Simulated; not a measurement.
# RbF3V, a composed functional: a self-consistent calculation at fixed positions

Program: an electronic-structure code (development build), plane waves with its own PAW datasets. The cell is strained, with displaced atoms. It was generated, and needn't be a real material.

## Input

Lengths are in Å, energies in eV and positions fractional. Keys for the starting density, mixing and convergence are left out.

```yaml
crystal:
  lattice:
    - [4.051884, 0.001152, -0.053849]
    - [0.001152, 4.177206, -0.031083]
    - [-0.053849, -0.031083, 4.095433]
  atoms:
    - { symbol: Rb, position: [0.009942, 0.996684, 0.970257] }
    - { symbol: F, position: [0.533254, 0.48135, 0.033308] }
    - { symbol: F, position: [0.015481, 0.504232, 0.564858] }
    - { symbol: F, position: [0.501382, 0.018724, 0.519781] }
    - { symbol: V, position: [0.484413, 0.473044, 0.499883] }
kpoints:
  mp_grid: { grid: [5, 4, 5], shift: [0.0, 0.5, 0.5] }
magnetization:
  spin_polarized: false
scf:
  occupations: { method: fermi_dirac, width: 0.0134 }
  lower_state_search: "off"
hamiltonian:
  pseudopotentials: { kind: paw }
  xc: { exchange: r2scan, correlation: pbe }
basis:
  ecutwfc: 500
```

## Result

- Free energy: -8627.3155 eV per cell, -1725.4631 eV per atom (its zero depends on the PAW datasets)
- Energy extrapolated to zero smearing: -8627.3128 eV per cell
- Valence electrons: 43
- k-points at the start of the run: 50
- Spin: not polarised

Electrons near each atom are the smooth valence density's integral over a sphere (radii in Å: Rb 1.40, F 0.96, V 1.40). The spheres may overlap, only waves up to 11 Å⁻¹ are summed, and the values aren't ionic charges.

| Atom | Electrons |
|---|---|
| Rb 1 | 7.53 |
| F 2 | 6.79 |
| F 3 | 6.80 |
| F 4 | 6.80 |
| V 5 | 12.63 |

Long-wave Fourier components of the smooth valence density, as its integral over the cell times exp(-iG·r), in electrons:

| h k l | d, Å | Re | Im |
|---|---|---|---|
| 0 1 0 | 4.177 | -10.3 | -2.86 |
| 0 0 1 | 4.094 | -10.1 | 3.01 |
| 1 0 0 | 4.051 | -10.3 | -0.59 |
| 0 1 -1 | 2.946 | 6.54 | 0.95 |
| 1 0 -1 | 2.918 | 6.91 | -1.22 |
| 1 1 0 | 2.908 | 6.54 | 2.89 |
| 1 -1 0 | 2.908 | 6.50 | -2.87 |
| 0 1 1 | 2.902 | 6.28 | 1.75 |
| 1 0 1 | 2.842 | 7.59 | 5.36 |
| 1 1 -1 | 2.405 | 10.1 | -0.65 |
| 1 -1 -1 | 2.380 | 9.56 | 1.88 |
| 1 -1 1 | 2.361 | 8.82 | -3.88 |
| 1 1 1 | 2.339 | 9.12 | -6.40 |
| 0 2 0 | 2.088 | 20.2 | 1.85 |

This state isn't known to be the ground state.
